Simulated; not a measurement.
# O6ZnV2, a composed functional: a self-consistent calculation at fixed positions

Program: an electronic-structure code (development build), plane waves with its own PAW datasets. The cell is a slab in vacuum. It was generated, and needn't be a real material.

## Input

Lengths are in Å, energies in eV and positions fractional. Keys for the starting density, mixing and convergence are left out.

```yaml
crystal:
  lattice:
    - [7.066444, 0.0, 0.0]
    - [-1.579664, -6.419161, 0.0]
    - [0.0, 0.0, 9.491535]
  atoms:
    - { symbol: O, position: [0.132918, 0.735184, 0.042247] }
    - { symbol: O, position: [0.084592, 0.322933, 0.079344] }
    - { symbol: O, position: [0.75812, 0.465547, 0.086559] }
    - { symbol: O, position: [0.452983, 0.586918, 0.031097] }
    - { symbol: O, position: [0.800512, 0.929176, 0.061869] }
    - { symbol: O, position: [0.440484, 0.145127, 0.073716] }
    - { symbol: Zn, position: [0.109386, 0.033566, 0.056826] }
    - { symbol: V, position: [0.648042, 0.732939, 0.158502] }
    - { symbol: V, position: [0.949569, 0.424703, 0.205055] }
kpoints:
  mp_grid: { grid: [3, 3, 1], shift: [0.5, 0.5, 0.0] }
magnetization:
  spin_polarized: false
scf:
  occupations: { method: fermi_dirac, width: 0.0309 }
  lower_state_search: "off"
hamiltonian:
  pseudopotentials: { kind: paw }
  xc: { exchange: { b88: 0.21, slater: 0.79 }, correlation: pbe }
basis:
  ecutwfc: 420
```

## Result

- Free energy: -12236.5552 eV per cell, -1359.6172 eV per atom (its zero depends on the PAW datasets)
- Energy extrapolated to zero smearing: -12236.5360 eV per cell
- Valence electrons: 74
- k-points at the start of the run: 5
- Spin: not polarised

Electrons near each atom are the smooth valence density's integral over a sphere (radii in Å: O 0.95, Zn 1.40, V 1.40). The spheres may overlap, only waves up to 11 Å⁻¹ are summed, and the values aren't ionic charges.

| Atom | Electrons |
|---|---|
| O 1 | 5.27 |
| O 2 | 5.51 |
| O 3 | 5.41 |
| O 4 | 5.28 |
| O 5 | 5.52 |
| O 6 | 5.18 |
| Zn 7 | 11.27 |
| V 8 | 12.56 |
| V 9 | 12.59 |

Long-wave Fourier components of the smooth valence density, as the integral over the cell of the density times exp(-iG·r), in electrons:

| h k l | d, Å | Re | Im |
|---|---|---|---|
| 0 0 1 | 9.492 | 53.5 | -38.9 |
| 1 0 0 | 6.862 | 12.3 | 5.97 |
| 0 1 0 | 6.419 | -5.51 | 4.07 |
| 1 0 1 | 5.561 | 16.0 | -8.69 |
| 1 0 -1 | 5.561 | -2.64 | 7.38 |
| 1 -1 0 | 5.372 | 8.13 | 1.76 |
| 0 1 1 | 5.317 | 3.13 | 11.6 |
| 0 1 -1 | 5.317 | 0.42 | -4.47 |
| 0 0 2 | 4.746 | 16.8 | -44.1 |
| 1 -1 1 | 4.675 | 13.7 | -1.47 |
| 1 -1 -1 | 4.675 | 7.62 | -0.32 |
| 1 1 0 | 4.212 | -8.24 | -18.6 |
| 1 0 2 | 3.903 | 5.81 | -17.0 |
| 1 0 -2 | 3.903 | -7.10 | -5.58 |

This state isn't known to be the ground state.
